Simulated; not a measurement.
# VBa7F16, PBE: a self-consistent calculation at fixed positions

Program: an electronic-structure code (development build), plane waves with its own PAW datasets. The cell is a crystal's, with a point defect. It was generated, and needn't be a real material.

## Input

Lengths are in Å, energies in eV and positions fractional. Keys for the starting density, mixing and convergence are left out.

```yaml
crystal:
  lattice:
    - [0.0, 6.25267148, 6.25267148]
    - [6.25267148, 0.0, 6.25267148]
    - [6.25267148, 6.25267148, 0.0]
  atoms:
    - { symbol: V, position: [0.0, 0.0, 0.0], spin: 3.0 }
    - { symbol: Ba, position: [0.0, 0.0, 0.5] }
    - { symbol: Ba, position: [0.0, 0.5, 0.0] }
    - { symbol: Ba, position: [0.0, 0.5, 0.5] }
    - { symbol: Ba, position: [0.5, 0.0, 0.0] }
    - { symbol: Ba, position: [0.5, 0.0, 0.5] }
    - { symbol: Ba, position: [0.5, 0.5, 0.0] }
    - { symbol: Ba, position: [0.5, 0.5, 0.5] }
    - { symbol: F, position: [0.123283414, 0.123283414, 0.123283414] }
    - { symbol: F, position: [0.123283414, 0.123283414, 0.630149759] }
    - { symbol: F, position: [0.123283414, 0.630149759, 0.123283414] }
    - { symbol: F, position: [0.125, 0.625, 0.625] }
    - { symbol: F, position: [0.630149759, 0.123283414, 0.123283414] }
    - { symbol: F, position: [0.625, 0.125, 0.625] }
    - { symbol: F, position: [0.625, 0.625, 0.125] }
    - { symbol: F, position: [0.625, 0.625, 0.625] }
    - { symbol: F, position: [0.375, 0.375, 0.375] }
    - { symbol: F, position: [0.375, 0.375, 0.875] }
    - { symbol: F, position: [0.375, 0.875, 0.375] }
    - { symbol: F, position: [0.369850241, 0.876716586, 0.876716586] }
    - { symbol: F, position: [0.875, 0.375, 0.375] }
    - { symbol: F, position: [0.876716586, 0.369850241, 0.876716586] }
    - { symbol: F, position: [0.876716586, 0.876716586, 0.369850241] }
    - { symbol: F, position: [0.876716586, 0.876716586, 0.876716586] }
kpoints:
  mp_grid: { grid: [3, 3, 3], shift: [0.0, 0.0, 0.0] }
magnetization:
  spin_polarized: true
scf:
  occupations: { method: fermi_dirac }
hamiltonian:
  pseudopotentials: { kind: paw }
  xc: pbe
basis:
  ecutwfc: 420
```

## Result

- Free energy: -57534.9342 eV per cell, -2397.2889 eV per atom (its zero depends on the PAW datasets)
- Energy extrapolated to zero smearing: -57534.9136 eV per cell
- Valence electrons: 195
- k-points at the start of the run: 14 (the crystal's symmetry wasn't imposed)
- Spin: collinear
- Total spin moment of the cell: about 3.0 μB

Electrons near each atom are the smooth valence density's integral over a sphere (radii in Å: V 1.40, Ba 1.40, F 0.96). The spheres may overlap, only waves up to 11 Å⁻¹ are summed, and the values aren't ionic charges. The spin moments are the program's own, from other spheres that don't overlap.

| Atom | Electrons | Spin moment, μB |
|---|---|---|
| V 1 | 11.20 | 2.68 |
| Ba 2 | 7.34 | 0.00 |
| Ba 3 | 7.34 | 0.00 |
| Ba 4 | 7.34 | 0.00 |
| Ba 5 | 7.34 | 0.00 |
| Ba 6 | 7.34 | 0.00 |
| Ba 7 | 7.34 | 0.00 |
| Ba 8 | 7.35 | 0.00 |
| F 9 | 6.67 | 0.00 |
| F 10 | 6.67 | 0.00 |
| F 11 | 6.68 | 0.01 |
| F 12 | 6.70 | 0.00 |
| F 13 | 6.67 | 0.00 |
| F 14 | 6.70 | 0.00 |
| F 15 | 6.70 | 0.00 |
| F 16 | 6.70 | 0.00 |
| F 17 | 6.70 | 0.00 |
| F 18 | 6.70 | 0.00 |
| F 19 | 6.70 | 0.00 |
| F 20 | 6.67 | 0.00 |
| F 21 | 6.70 | 0.00 |
| F 22 | 6.68 | 0.01 |
| F 23 | 6.67 | 0.00 |
| F 24 | 6.67 | 0.00 |

Long-wave Fourier components of the smooth valence density, as its integral over the cell times exp(-iG·r), in electrons:

| h k l | d, Å | Re | Im |
|---|---|---|---|
| 0 0 1 | 7.220 | 4.27 | 0.00 |
| 0 1 0 | 7.220 | 4.24 | 0.00 |
| 1 0 0 | 7.220 | 4.27 | 0.00 |
| 1 1 1 | 7.220 | 4.27 | 0.00 |
| 0 1 1 | 6.253 | 4.99 | 0.00 |
| 1 0 1 | 6.253 | 4.99 | 0.00 |
| 1 1 0 | 6.253 | 4.99 | 0.00 |
| 0 1 -1 | 4.421 | 4.20 | 0.00 |
| 1 0 -1 | 4.421 | 4.24 | 0.00 |
| 1 1 2 | 4.421 | 4.24 | 0.00 |
| 1 2 1 | 4.421 | 4.20 | 0.00 |
| 1 -1 0 | 4.421 | 4.20 | 0.00 |
| 2 1 1 | 4.421 | 4.24 | 0.00 |
| 0 1 2 | 3.771 | 4.72 | 0.00 |

This state isn't known to be the ground state.
